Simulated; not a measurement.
# Pb2W2F8, PBE: a self-consistent calculation at fixed positions

Program: an electronic-structure code (development build), plane waves with its own PAW datasets. The cell is a known structure type with other elements put in, at an estimated volume. It was generated, and needn't be a real material.

## Input

Lengths are in Å, energies in eV and positions fractional. Keys for the starting density, mixing and convergence are left out.

```yaml
crystal:
  lattice:
    - [0.0, 5.722906, 0.0]
    - [5.722906, 0.0, 0.0]
    - [2.861453, 2.861453, -6.346227]
  atoms:
    - { symbol: Pb, position: [0.875, 0.625, 0.75] }
    - { symbol: Pb, position: [0.125, 0.375, 0.25] }
    - { symbol: W, position: [0.375, 0.125, 0.75] }
    - { symbol: W, position: [0.625, 0.875, 0.25] }
    - { symbol: F, position: [0.14927, 0.27499, 0.91834] }
    - { symbol: F, position: [0.77499, 0.93239, 0.41834] }
    - { symbol: F, position: [0.43239, 0.80667, 0.91834] }
    - { symbol: F, position: [0.30667, 0.64927, 0.41834] }
    - { symbol: F, position: [0.85073, 0.72501, 0.08166] }
    - { symbol: F, position: [0.22501, 0.06761, 0.58166] }
    - { symbol: F, position: [0.56761, 0.19333, 0.08166] }
    - { symbol: F, position: [0.69333, 0.35073, 0.58166] }
kpoints:
  mp_grid: { grid: [4, 4, 3], shift: [0.0, 0.0, 0.0] }
magnetization:
  spin_polarized: false
scf:
  occupations: { method: fermi_dirac }
  lower_state_search: "off"
hamiltonian:
  pseudopotentials: { kind: paw }
  xc: pbe
basis:
  ecutwfc: 420
```

## Result

- Free energy: -51041.0390 eV per cell, -4253.4199 eV per atom (its zero depends on the PAW datasets)
- Energy extrapolated to zero smearing: -51040.7536 eV per cell
- Valence electrons: 112
- k-points at the start of the run: 26
- Spin: not polarised

Electrons near each atom are the smooth valence density's integral over a sphere (radii in Å: Pb 1.40, W 1.40, F 0.96). The spheres may overlap, only waves up to 11 Å⁻¹ are summed, and the values aren't ionic charges.

| Atom | Electrons |
|---|---|
| Pb 1 | 11.81 |
| Pb 2 | 11.81 |
| W 3 | 13.09 |
| W 4 | 13.09 |
| F 5 | 6.74 |
| F 6 | 6.74 |
| F 7 | 6.74 |
| F 8 | 6.74 |
| F 9 | 6.74 |
| F 10 | 6.74 |
| F 11 | 6.74 |
| F 12 | 6.74 |

Long-wave Fourier components of the smooth valence density, as its integral over the cell times exp(-iG·r), in electrons:

| h k l | d, Å | Re | Im |
|---|---|---|---|
| 0 1 0 | 5.217 | 6.47 | 0.00 |
| 0 1 1 | 5.217 | 6.47 | 0.00 |
| 1 0 0 | 5.217 | -6.47 | 0.00 |
| 1 0 1 | 5.217 | 6.47 | 0.00 |
| 1 1 0 | 3.412 | -34.6 | 0.00 |
| 1 1 2 | 3.412 | 34.6 | 0.00 |
| 1 -1 1 | 3.412 | 34.6 | 0.00 |
| 1 -1 -1 | 3.412 | -34.6 | 0.00 |
| 0 1 2 | 3.402 | -8.25 | 0.00 |
| 0 1 -1 | 3.402 | -8.25 | 0.00 |
| 1 0 2 | 3.402 | 8.25 | 0.00 |
| 1 0 -1 | 3.402 | -8.25 | 0.00 |
| 0 0 2 | 3.173 | -8.08 | 0.00 |
| 0 2 1 | 2.861 | 3.06 | 0.00 |

This state isn't known to be the ground state.
